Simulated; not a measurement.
# B2Cd2N, r2SCAN: a self-consistent calculation at fixed positions

Program: an electronic-structure code (development build), plane waves with its own PAW datasets. The cell is a known structure type with other elements put in, at an estimated volume. It was generated, and needn't be a real material.

## Input

Lengths are in Å, energies in eV and positions fractional. Keys for the starting density, mixing and convergence are left out.

```yaml
crystal:
  lattice:
    - [0.0, 3.695297, 0.0]
    - [3.695297, 0.0, 0.0]
    - [1.847648, 1.847648, -4.934246]
  atoms:
    - { symbol: B, position: [0.378, 0.378, 0.244] }
    - { symbol: B, position: [0.622, 0.622, 0.756] }
    - { symbol: Cd, position: [0.75, 0.25, 0.5] }
    - { symbol: Cd, position: [0.25, 0.75, 0.5] }
    - { symbol: "N", position: [0.0, 0.0, 0.0] }
kpoints:
  mp_grid: { grid: [5, 5, 4], shift: [0.5, 0.5, 0.0] }
magnetization:
  spin_polarized: false
scf:
  occupations: { method: fermi_dirac }
  lower_state_search: "off"
hamiltonian:
  pseudopotentials: { kind: paw }
  xc: r2scan
basis:
  ecutwfc: 500
```

## Result

- Free energy: -17221.6707 eV per cell, -3444.3341 eV per atom (its zero depends on the PAW datasets)
- Energy extrapolated to zero smearing: -17221.6290 eV per cell
- Valence electrons: 51
- k-points at the start of the run: 33
- Spin: not polarised

Electrons near each atom are the smooth valence density's integral over a sphere (radii in Å: B 1.15, Cd 1.40, N 1.02). The spheres may overlap, only waves up to 11 Å⁻¹ are summed, and the values aren't ionic charges.

| Atom | Electrons |
|---|---|
| B 1 | 2.54 |
| B 2 | 2.54 |
| Cd 3 | 19.35 |
| Cd 4 | 19.35 |
| N 5 | 4.20 |

Long-wave Fourier components of the smooth valence density, as its integral over the cell times exp(-iG·r), in electrons:

| h k l | d, Å | Re | Im |
|---|---|---|---|
| 0 0 1 | 4.934 | -29.3 | 0.00 |
| 0 1 0 | 3.461 | 1.39 | 0.00 |
| 0 1 1 | 3.461 | 1.39 | 0.00 |
| 1 0 0 | 3.461 | 1.39 | 0.00 |
| 1 0 1 | 3.461 | 1.39 | 0.00 |
| 1 1 1 | 2.613 | -19.4 | 0.00 |
| 1 -1 0 | 2.613 | -19.4 | 0.00 |
| 0 0 2 | 2.467 | 24.1 | 0.00 |
| 0 1 2 | 2.457 | 3.85 | 0.00 |
| 0 1 -1 | 2.457 | 3.83 | 0.00 |
| 1 0 2 | 2.457 | 3.85 | 0.00 |
| 1 0 -1 | 2.457 | 3.83 | 0.00 |
| 1 1 0 | 2.309 | 24.0 | 0.00 |
| 1 1 2 | 2.309 | 24.0 | 0.00 |

This state isn't known to be the ground state.
